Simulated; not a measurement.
# K2CuO2, a composed functional: a self-consistent calculation at fixed positions

Program: an electronic-structure code (development build), plane waves with its own PAW datasets. The cell is a known structure type with other elements put in, at an estimated volume. It was generated, and needn't be a real material.

## Input

Lengths are in Å, energies in eV and positions fractional. Keys for the starting density, mixing and convergence are left out.

```yaml
crystal:
  lattice:
    - [0.0, 4.04512737, 0.0]
    - [4.04512737, 0.0, 0.0]
    - [2.02256419, 2.02256419, -6.56913624]
  atoms:
    - { symbol: K, position: [0.6574, 0.6574, 0.6852] }
    - { symbol: K, position: [0.3426, 0.3426, 0.3148] }
    - { symbol: Cu, position: [0.0, 0.0, 0.0], spin: 1.0 }
    - { symbol: O, position: [0.8686, 0.8686, 0.2628] }
    - { symbol: O, position: [0.1314, 0.1314, 0.7372] }
kpoints:
  mp_grid: { grid: [5, 5, 3], shift: [0, 0, 0] }
magnetization:
  spin_polarized: true
scf:
  occupations: { method: cold, width: 0.2047 }
hamiltonian:
  pseudopotentials: { kind: paw }
  xc:
    exchange: pbe
    correlation: pbe
    exx: { coeff: 0.142, omega: 0.22 }
basis:
  ecutwfc: 420
```

## Result

- Free energy: -10835.5505 eV per cell, -2167.1101 eV per atom (its zero depends on the PAW datasets)
- Energy extrapolated to zero smearing: -10835.5416 eV per cell
- Valence electrons: 49
- k-points at the start of the run: 24
- Spin: collinear
- Total spin moment of the cell: about 1.0 μB

Electrons near each atom are the smooth valence density's integral over a sphere (radii in Å: K 1.40, Cu 1.40, O 0.95). The spheres may overlap, only waves up to 11 Å⁻¹ are summed, and the values aren't ionic charges. The spin moments are the program's own, from other spheres that don't overlap.

| Atom | Electrons | Spin moment, μB |
|---|---|---|
| K 1 | 7.84 | 0.00 |
| K 2 | 7.84 | 0.00 |
| Cu 3 | 19.54 | 0.39 |
| O 4 | 5.61 | 0.28 |
| O 5 | 5.61 | 0.28 |

Long-wave Fourier components of the smooth valence density, as its integral over the cell times exp(-iG·r), in electrons:

| h k l | d, Å | Re | Im |
|---|---|---|---|
| 0 0 1 | 6.569 | 10.7 | 0.00 |
| 0 1 0 | 3.866 | 16.2 | 0.00 |
| 0 1 1 | 3.866 | 16.2 | 0.00 |
| 1 0 0 | 3.866 | 16.2 | 0.00 |
| 1 0 1 | 3.866 | 16.2 | 0.00 |
| 0 0 2 | 3.285 | -2.09 | 0.00 |
| 0 1 2 | 2.971 | 17.2 | 0.00 |
| 0 1 -1 | 2.971 | 17.2 | 0.00 |
| 1 0 2 | 2.971 | 17.2 | 0.00 |
| 1 0 -1 | 2.971 | 17.2 | 0.00 |
| 1 1 1 | 2.860 | 32.5 | 0.00 |
| 1 -1 0 | 2.860 | 32.5 | 0.00 |
| 1 1 0 | 2.623 | 9.29 | 0.00 |
| 1 -1 1 | 2.623 | 9.29 | 0.00 |

A later search on this cell and these settings reached a state 43 meV per atom lower, so the state above isn't the ground state.
